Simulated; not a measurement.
# PdP3Zn4, r2SCAN: a self-consistent calculation at fixed positions

Program: an electronic-structure code (development build), plane waves with its own PAW datasets. The cell is a known structure type with other elements put in, at an estimated volume. It was generated, and needn't be a real material.

## Input

Lengths are in Å, energies in eV and positions fractional. Keys for the starting density, mixing and convergence are left out.

```yaml
crystal:
  lattice:
    - [3.785518, 0.0, 0.0]
    - [0.0, 3.785518, 0.0]
    - [0.0, 0.0, 9.574386]
  atoms:
    - { symbol: Pd, position: [0.0, 0.0, 0.5] }
    - { symbol: P, position: [0.5, 0.5, 0.27771] }
    - { symbol: P, position: [0.5, 0.5, 0.72229] }
    - { symbol: P, position: [0.0, 0.0, 0.0] }
    - { symbol: Zn, position: [0.0, 0.5, 0.15339] }
    - { symbol: Zn, position: [0.5, 0.0, 0.15339] }
    - { symbol: Zn, position: [0.0, 0.5, 0.84661] }
    - { symbol: Zn, position: [0.5, 0.0, 0.84661] }
kpoints:
  mp_grid: { grid: [5, 5, 2], shift: [0.0, 0.0, 0.5] }
magnetization:
  spin_polarized: false
scf:
  occupations: { method: fermi_dirac, width: 0.0116 }
  lower_state_search: "off"
hamiltonian:
  pseudopotentials: { kind: paw }
  xc: r2scan
basis:
  ecutwfc: 500
```

## Result

- Free energy: -22563.3352 eV per cell, -2820.4169 eV per atom (its zero depends on the PAW datasets)
- Energy extrapolated to zero smearing: -22563.3339 eV per cell
- Valence electrons: 81
- k-points at the start of the run: 6
- Spin: not polarised

Electrons near each atom are the smooth valence density's integral over a sphere (radii in Å: Pd 1.40, P 1.39, Zn 1.40). The spheres may overlap, only waves up to 11 Å⁻¹ are summed, and the values aren't ionic charges.

| Atom | Electrons |
|---|---|
| Pd 1 | 16.88 |
| P 2 | 4.82 |
| P 3 | 4.82 |
| P 4 | 5.04 |
| Zn 5 | 11.90 |
| Zn 6 | 11.90 |
| Zn 7 | 11.90 |
| Zn 8 | 11.90 |

Long-wave Fourier components of the smooth valence density, as its integral over the cell times exp(-iG·r), in electrons:

| h k l | d, Å | Re | Im |
|---|---|---|---|
| 0 0 1 | 9.574 | 11.9 | 0.00 |
| 0 0 2 | 4.787 | -2.21 | 0.00 |
| 0 1 0 | 3.785 | 10.8 | 0.00 |
| 1 0 0 | 3.785 | 10.8 | 0.00 |
| 0 1 1 | 3.520 | -9.82 | 0.00 |
| 0 1 -1 | 3.520 | -9.82 | 0.00 |
| 1 0 1 | 3.520 | -9.82 | 0.00 |
| 1 0 -1 | 3.520 | -9.82 | 0.00 |
| 0 0 3 | 3.192 | -42.1 | 0.00 |
| 0 1 2 | 2.969 | 16.8 | 0.00 |
| 0 1 -2 | 2.969 | 16.8 | 0.00 |
| 1 0 2 | 2.969 | 16.8 | 0.00 |
| 1 0 -2 | 2.969 | 16.8 | 0.00 |
| 1 1 0 | 2.677 | -16.8 | 0.00 |

This state isn't known to be the ground state.
